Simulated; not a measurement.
# As4Cl4Pb4, BLYP: a self-consistent calculation at fixed positions

Program: an electronic-structure code (development build), plane waves with its own PAW datasets. The cell is a known structure type with other elements put in, at an estimated volume. It was generated, and needn't be a real material.

## Input

Lengths are in Å, energies in eV and positions fractional. Keys for the starting density, mixing and convergence are left out.

```yaml
crystal:
  lattice:
    - [6.695132, 0.0, 0.0]
    - [0.0, 4.770527, 0.0]
    - [0.0, 0.0, 11.077678]
  atoms:
    - { symbol: As, position: [0.4027, 0.25, 0.5195] }
    - { symbol: As, position: [0.0973, 0.75, 0.0195] }
    - { symbol: As, position: [0.9027, 0.25, 0.9805] }
    - { symbol: As, position: [0.5973, 0.75, 0.4805] }
    - { symbol: Cl, position: [0.3947, 0.25, 0.8638] }
    - { symbol: Cl, position: [0.1053, 0.75, 0.3638] }
    - { symbol: Cl, position: [0.8947, 0.25, 0.6362] }
    - { symbol: Cl, position: [0.6053, 0.75, 0.1362] }
    - { symbol: Pb, position: [0.2122, 0.25, 0.0861] }
    - { symbol: Pb, position: [0.2878, 0.75, 0.5861] }
    - { symbol: Pb, position: [0.7122, 0.25, 0.4139] }
    - { symbol: Pb, position: [0.7878, 0.75, 0.9139] }
kpoints:
  mp_grid: { grid: [3, 4, 2], shift: [0.5, 0.0, 0.0] }
magnetization:
  spin_polarized: false
scf:
  occupations: { method: gaussian, width: 0.0596 }
  lower_state_search: "off"
hamiltonian:
  pseudopotentials: { kind: paw }
  xc: blyp
basis:
  ecutwfc: 420
```

## Result

- Free energy: -71539.1035 eV per cell, -5961.5920 eV per atom (its zero depends on the PAW datasets)
- Energy extrapolated to zero smearing: -71539.1030 eV per cell
- Valence electrons: 144
- k-points at the start of the run: 12
- Spin: not polarised

Electrons near each atom are the smooth valence density's integral over a sphere (radii in Å: As 1.40, Cl 1.28, Pb 1.40). The spheres may overlap, only waves up to 11 Å⁻¹ are summed, and the values aren't ionic charges.

| Atom | Electrons |
|---|---|
| As 1 | 14.25 |
| As 2 | 14.25 |
| As 3 | 14.25 |
| As 4 | 14.25 |
| Cl 5 | 6.17 |
| Cl 6 | 6.17 |
| Cl 7 | 6.17 |
| Cl 8 | 6.17 |
| Pb 9 | 12.22 |
| Pb 10 | 12.22 |
| Pb 11 | 12.22 |
| Pb 12 | 12.22 |

Long-wave Fourier components of the smooth valence density, as its integral over the cell times exp(-iG·r), in electrons:

| h k l | d, Å | Re | Im |
|---|---|---|---|
| 1 0 1 | 5.730 | 39.7 | 0.00 |
| 1 0 -1 | 5.730 | 39.7 | 0.00 |
| 0 0 2 | 5.539 | 68.4 | 0.00 |
| 0 1 1 | 4.381 | 1.01 | 0.00 |
| 0 1 -1 | 4.381 | -1.01 | 0.00 |
| 1 0 2 | 4.268 | -28.3 | 0.00 |
| 1 0 -2 | 4.268 | 28.3 | 0.00 |
| 1 1 1 | 3.666 | -11.3 | 0.00 |
| 1 1 -1 | 3.666 | -11.3 | 0.00 |
| 1 -1 1 | 3.666 | 11.3 | 0.00 |
| 1 -1 -1 | 3.666 | 11.3 | 0.00 |
| 2 0 0 | 3.348 | -10.8 | 0.00 |
| 1 0 3 | 3.233 | 42.5 | 0.00 |
| 1 0 -3 | 3.233 | 42.5 | 0.00 |

This state isn't known to be the ground state.
